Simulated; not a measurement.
# Cd6P4, r2SCAN: a self-consistent calculation at fixed positions

Program: an electronic-structure code (development build), plane waves with its own PAW datasets. The cell is a crystal's, with a point defect. It was generated, and needn't be a real material.

## Input

Lengths are in Å, energies in eV and positions fractional. Keys for the starting density, mixing and convergence are left out.

```yaml
crystal:
  lattice:
    - [6.164561, -0.067307, 0.09436]
    - [-0.067307, 6.078992, 0.071068]
    - [0.09436, 0.071068, 6.34109]
  atoms:
    - { symbol: Cd, position: [0.993001, 0.530972, 0.486979] }
    - { symbol: Cd, position: [0.015161, 0.499518, 0.011922] }
    - { symbol: Cd, position: [0.492305, 0.005918, 0.509456] }
    - { symbol: Cd, position: [0.006275, 0.003864, 0.506629] }
    - { symbol: P, position: [0.504225, 0.012941, 0.991423] }
    - { symbol: Cd, position: [0.492321, 0.49468, 0.994292] }
    - { symbol: P, position: [0.234564, 0.258101, 0.24662] }
    - { symbol: Cd, position: [0.239761, 0.742361, 0.728455] }
    - { symbol: P, position: [0.727704, 0.740934, 0.245564] }
    - { symbol: P, position: [0.754254, 0.249516, 0.754692] }
kpoints:
  mp_grid: { grid: [3, 3, 3], shift: [0.0, 0.5, 0.5] }
magnetization:
  spin_polarized: false
scf:
  occupations: { method: fermi_dirac }
  lower_state_search: "off"
hamiltonian:
  pseudopotentials: { kind: paw }
  xc: r2scan
basis:
  ecutwfc: 500
```

## Result

- Free energy: -52642.3555 eV per cell, -5264.2356 eV per atom (its zero depends on the PAW datasets)
- Energy extrapolated to zero smearing: -52642.3109 eV per cell
- Valence electrons: 140
- k-points at the start of the run: 14
- Spin: not polarised

Electrons near each atom are the smooth valence density's integral over a sphere (radii in Å: Cd 1.40, P 1.39). The spheres may overlap, only waves up to 11 Å⁻¹ are summed, and the values aren't ionic charges.

| Atom | Electrons |
|---|---|
| Cd 1 | 18.86 |
| Cd 2 | 18.82 |
| Cd 3 | 18.75 |
| Cd 4 | 18.82 |
| P 5 | 4.12 |
| Cd 6 | 18.78 |
| P 7 | 4.48 |
| Cd 8 | 19.03 |
| P 9 | 4.35 |
| P 10 | 4.40 |

Long-wave Fourier components of the smooth valence density, as its integral over the cell times exp(-iG·r), in electrons:

| h k l | d, Å | Re | Im |
|---|---|---|---|
| 0 0 1 | 6.338 | -16.2 | 13.7 |
| 1 0 0 | 6.161 | 15.1 | -17.3 |
| 0 1 0 | 6.077 | -15.0 | 15.3 |
| 1 0 1 | 4.487 | -6.50 | -1.52 |
| 0 1 1 | 4.438 | -58.7 | -1.95 |
| 1 -1 0 | 4.376 | -31.7 | -3.25 |
| 1 0 -1 | 4.352 | -32.3 | 3.10 |
| 0 1 -1 | 4.336 | -33.0 | -8.54 |
| 1 1 0 | 4.279 | -5.74 | 5.36 |
| 1 1 1 | 3.610 | 8.45 | 26.0 |
| 1 -1 1 | 3.609 | 14.9 | -13.1 |
| 1 -1 -1 | 3.593 | 13.5 | 26.6 |
| 1 1 -1 | 3.486 | 12.2 | -22.4 |
| 0 0 2 | 3.169 | 51.6 | -5.22 |

This state isn't known to be the ground state.
